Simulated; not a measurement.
# N8, a composed functional: a self-consistent calculation at fixed positions

Program: an electronic-structure code (development build), plane waves with its own PAW datasets. The cell is strained, with displaced atoms. It was generated, and needn't be a real material.

## Input

Lengths are in Å, energies in eV and positions fractional. Keys for the starting density, mixing and convergence are left out.

```yaml
crystal:
  lattice:
    - [5.83524487, 0.12429425, -0.13424386]
    - [0.12429425, 5.9639611, -0.01461612]
    - [-0.13424386, -0.01461612, 5.839053]
  atoms:
    - { symbol: "N", position: [0.05014578, 0.05231357, 0.05462565] }
    - { symbol: "N", position: [0.43904147, 0.94839783, 0.54940628] }
    - { symbol: "N", position: [0.5543385, 0.44871701, 0.93996027] }
    - { symbol: "N", position: [0.94594893, 0.54941017, 0.4393119] }
    - { symbol: "N", position: [0.94277309, 0.94098268, 0.94087265] }
    - { symbol: "N", position: [0.54634733, 0.05089627, 0.4452068] }
    - { symbol: "N", position: [0.43989514, 0.55704448, 0.05676815] }
    - { symbol: "N", position: [0.05757746, 0.44789883, 0.54791065] }
kpoints:
  mp_grid: { grid: [3, 3, 3], shift: [0.5, 0.0, 0.5] }
magnetization:
  spin_polarized: false
scf:
  occupations: { method: fermi_dirac }
  lower_state_search: "off"
hamiltonian:
  pseudopotentials: { kind: paw }
  xc: { exchange: pbe, correlation: pbe }
basis:
  ecutwfc: 420
```

## Result

- Free energy: -3071.8588 eV per cell, -383.9823 eV per atom (its zero depends on the PAW datasets)
- Energy extrapolated to zero smearing: -3071.8588 eV per cell
- Valence electrons: 40
- k-points at the start of the run: 14
- Spin: not polarised

Electrons near each atom are the smooth valence density's integral over a sphere (radii in Å: N 1.02). The spheres may overlap, only waves up to 11 Å⁻¹ are summed, and the values aren't ionic charges.

| Atom | Electrons |
|---|---|
| N 1 | 5.43 |
| N 2 | 5.53 |
| N 3 | 5.32 |
| N 4 | 5.68 |
| N 5 | 5.43 |
| N 6 | 5.53 |
| N 7 | 5.32 |
| N 8 | 5.68 |

Long-wave Fourier components of the smooth valence density, as its integral over the cell times exp(-iG·r), in electrons:

| h k l | d, Å | Re | Im |
|---|---|---|---|
| 0 1 0 | 5.960 | -0.04 | 0.27 |
| 0 0 1 | 5.834 | -0.19 | -0.27 |
| 1 0 0 | 5.827 | 0.04 | -0.44 |
| 1 1 0 | 4.257 | -0.19 | -0.02 |
| 1 0 -1 | 4.221 | 0.31 | 0.61 |
| 0 1 -1 | 4.176 | -0.04 | 0.18 |
| 0 1 1 | 4.162 | 0.00 | 0.49 |
| 1 -1 0 | 4.082 | -0.17 | 0.00 |
| 1 0 1 | 4.032 | 0.00 | 0.31 |
| 1 1 -1 | 3.499 | 24.2 | -0.05 |
| 1 -1 -1 | 3.392 | 23.2 | -0.22 |
| 1 1 1 | 3.381 | 23.2 | 0.94 |
| 1 -1 1 | 3.299 | 23.2 | 0.88 |
| 0 2 0 | 2.980 | 20.0 | 0.14 |

This state isn't known to be the ground state.
